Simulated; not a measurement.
# Cu2Li2Dy2, PBE: a self-consistent calculation at fixed positions

Program: an electronic-structure code (development build), plane waves with its own PAW datasets. The cell is a known structure type with other elements put in, at an estimated volume. It was generated, and needn't be a real material.

## Input

Lengths are in Å, energies in eV and positions fractional. Keys for the starting density, mixing and convergence are left out.

```yaml
crystal:
  lattice:
    - [4.02445355, 0.0, 0.0]
    - [0.0, 4.02445355, 0.0]
    - [0.0, 0.0, 6.53284566]
  atoms:
    - { symbol: Cu, position: [0.75, 0.25, 0.5], spin: 1.0 }
    - { symbol: Cu, position: [0.25, 0.75, 0.5], spin: 1.0 }
    - { symbol: Li, position: [0.25, 0.25, 0.166] }
    - { symbol: Li, position: [0.75, 0.75, 0.834] }
    - { symbol: Dy, position: [0.25, 0.25, 0.723], spin: 5.0 }
    - { symbol: Dy, position: [0.75, 0.75, 0.277], spin: 5.0 }
kpoints:
  mp_grid: { grid: [5, 5, 3], shift: [0.0, 0.0, 0.5] }
magnetization:
  spin_polarized: true
scf:
  occupations: { method: fermi_dirac, width: 0.0432 }
hamiltonian:
  pseudopotentials: { kind: paw }
  xc: pbe
basis:
  ecutwfc: 420
```

## Result

- Free energy: -34867.1813 eV per cell, -5811.1969 eV per atom (its zero depends on the PAW datasets)
- Energy extrapolated to zero smearing: -34867.1323 eV per cell
- Valence electrons: 84
- k-points at the start of the run: 38 (the crystal's symmetry wasn't imposed)
- Spin: collinear
- Total spin moment of the cell: about 9.9 μB

Electrons near each atom are the smooth valence density's integral over a sphere (radii in Å: Cu 1.40, Li 1.40, Dy 1.40). The spheres may overlap, only waves up to 11 Å⁻¹ are summed, and the values aren't ionic charges. The spin moments are the program's own, from other spheres that don't overlap.

| Atom | Electrons | Spin moment, μB |
|---|---|---|
| Cu 1 | 18.92 | 0.04 |
| Cu 2 | 18.92 | 0.04 |
| Li 3 | 2.71 | 0.04 |
| Li 4 | 2.71 | 0.04 |
| Dy 5 | 18.16 | 4.67 |
| Dy 6 | 18.16 | 4.67 |

Long-wave Fourier components of the smooth valence density, as its integral over the cell times exp(-iG·r), in electrons:

| h k l | d, Å | Re | Im |
|---|---|---|---|
| 0 0 1 | 6.533 | -39.1 | 0.00 |
| 0 1 1 | 3.426 | 23.6 | 0.00 |
| 0 1 -1 | 3.426 | -23.6 | 0.00 |
| 1 0 1 | 3.426 | 23.6 | 0.00 |
| 1 0 -1 | 3.426 | -23.6 | 0.00 |
| 0 0 2 | 3.266 | 3.26 | 0.00 |
| 1 1 0 | 2.846 | 0.69 | 0.00 |
| 1 -1 0 | 2.846 | -0.69 | 0.00 |
| 1 1 1 | 2.609 | -24.8 | 0.00 |
| 1 1 -1 | 2.609 | -24.8 | 0.00 |
| 1 -1 1 | 2.609 | 24.8 | 0.00 |
| 1 -1 -1 | 2.609 | 24.8 | 0.00 |
| 0 1 2 | 2.536 | -10.2 | 0.00 |
| 0 1 -2 | 2.536 | 10.2 | 0.00 |

This state isn't known to be the ground state. An open f shell has many self-consistent states, and a run often ends in a higher one.
